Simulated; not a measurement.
# Cr2Ce2Br6, PBE: a self-consistent calculation at fixed positions

Program: an electronic-structure code (development build), plane waves with its own PAW datasets. The cell is a known structure type with other elements put in, at an estimated volume. It was generated, and needn't be a real material.

## Input

Lengths are in Å, energies in eV and positions fractional. Keys for the starting density, mixing and convergence are left out.

```yaml
crystal:
  lattice:
    - [3.6608457, 6.34076874, 0.0]
    - [-3.6608457, 6.34076874, 0.0]
    - [0.0, 0.0, 6.11269406]
  atoms:
    - { symbol: Cr, position: [0.0, 0.0, 0.0] }
    - { symbol: Cr, position: [0.0, 0.0, 0.5] }
    - { symbol: Ce, position: [0.3333, 0.3334, 0.75] }
    - { symbol: Ce, position: [0.6666, 0.6667, 0.25] }
    - { symbol: Br, position: [0.16, 0.16, 0.25] }
    - { symbol: Br, position: [0.84, 0.32, 0.75] }
    - { symbol: Br, position: [0.68, 0.16, 0.25] }
    - { symbol: Br, position: [0.84, 0.84, 0.75] }
    - { symbol: Br, position: [0.16, 0.68, 0.25] }
    - { symbol: Br, position: [0.32, 0.84, 0.75] }
kpoints:
  mp_grid: { grid: [3, 3, 3], shift: [0.0, 0.0, 0.0] }
magnetization:
  spin_polarized: true
scf:
  occupations: { method: fermi_dirac }
hamiltonian:
  pseudopotentials: { kind: paw }
  xc: pbe
basis:
  ecutwfc: 420
```

## Result

- Free energy: -36611.4873 eV per cell, -3661.1487 eV per atom (its zero depends on the PAW datasets)
- Energy extrapolated to zero smearing: -36611.1900 eV per cell
- Valence electrons: 94
- k-points at the start of the run: 14 (the crystal's symmetry wasn't imposed)
- Spin: collinear
- Total spin moment of the cell: about 4.0 μB

Electrons near each atom are the smooth valence density's integral over a sphere (radii in Å: Cr 1.40, Ce 1.40, Br 1.40). The spheres may overlap, only waves up to 11 Å⁻¹ are summed, and the values aren't ionic charges. The spin moments are the program's own, from other spheres that don't overlap.

| Atom | Electrons | Spin moment, μB |
|---|---|---|
| Cr 1 | 13.36 | 3.58 |
| Cr 2 | 13.38 | -3.59 |
| Ce 3 | 9.29 | 1.76 |
| Ce 4 | 9.29 | 1.76 |
| Br 5 | 6.17 | -0.01 |
| Br 6 | 6.17 | -0.01 |
| Br 7 | 6.17 | -0.01 |
| Br 8 | 6.17 | -0.01 |
| Br 9 | 6.17 | -0.01 |
| Br 10 | 6.17 | -0.01 |

Long-wave Fourier components of the smooth valence density, as its integral over the cell times exp(-iG·r), in electrons:

| h k l | d, Å | Re | Im |
|---|---|---|---|
| 0 1 0 | 6.341 | 23.4 | 0.00 |
| 1 0 0 | 6.341 | 23.4 | 0.00 |
| 1 1 0 | 6.341 | 23.4 | 0.00 |
| 0 1 1 | 4.401 | 5.26 | 0.00 |
| 0 1 -1 | 4.401 | -5.30 | 0.00 |
| 1 0 1 | 4.401 | 5.26 | 0.00 |
| 1 0 -1 | 4.401 | -5.30 | 0.00 |
| 1 1 1 | 4.401 | -5.30 | 0.00 |
| 1 1 -1 | 4.401 | 5.26 | 0.00 |
| 1 -1 0 | 3.661 | 25.7 | 0.00 |
| 1 2 0 | 3.661 | 25.7 | 0.00 |
| 2 1 0 | 3.661 | 25.7 | 0.00 |
| 0 2 0 | 3.170 | 5.09 | 0.00 |
| 2 0 0 | 3.170 | 5.09 | 0.00 |

A later search on this cell and these settings reached a state 2.1 meV per atom lower, so the state above isn't the ground state. An open f shell has many self-consistent states, and a run often ends in a higher one.
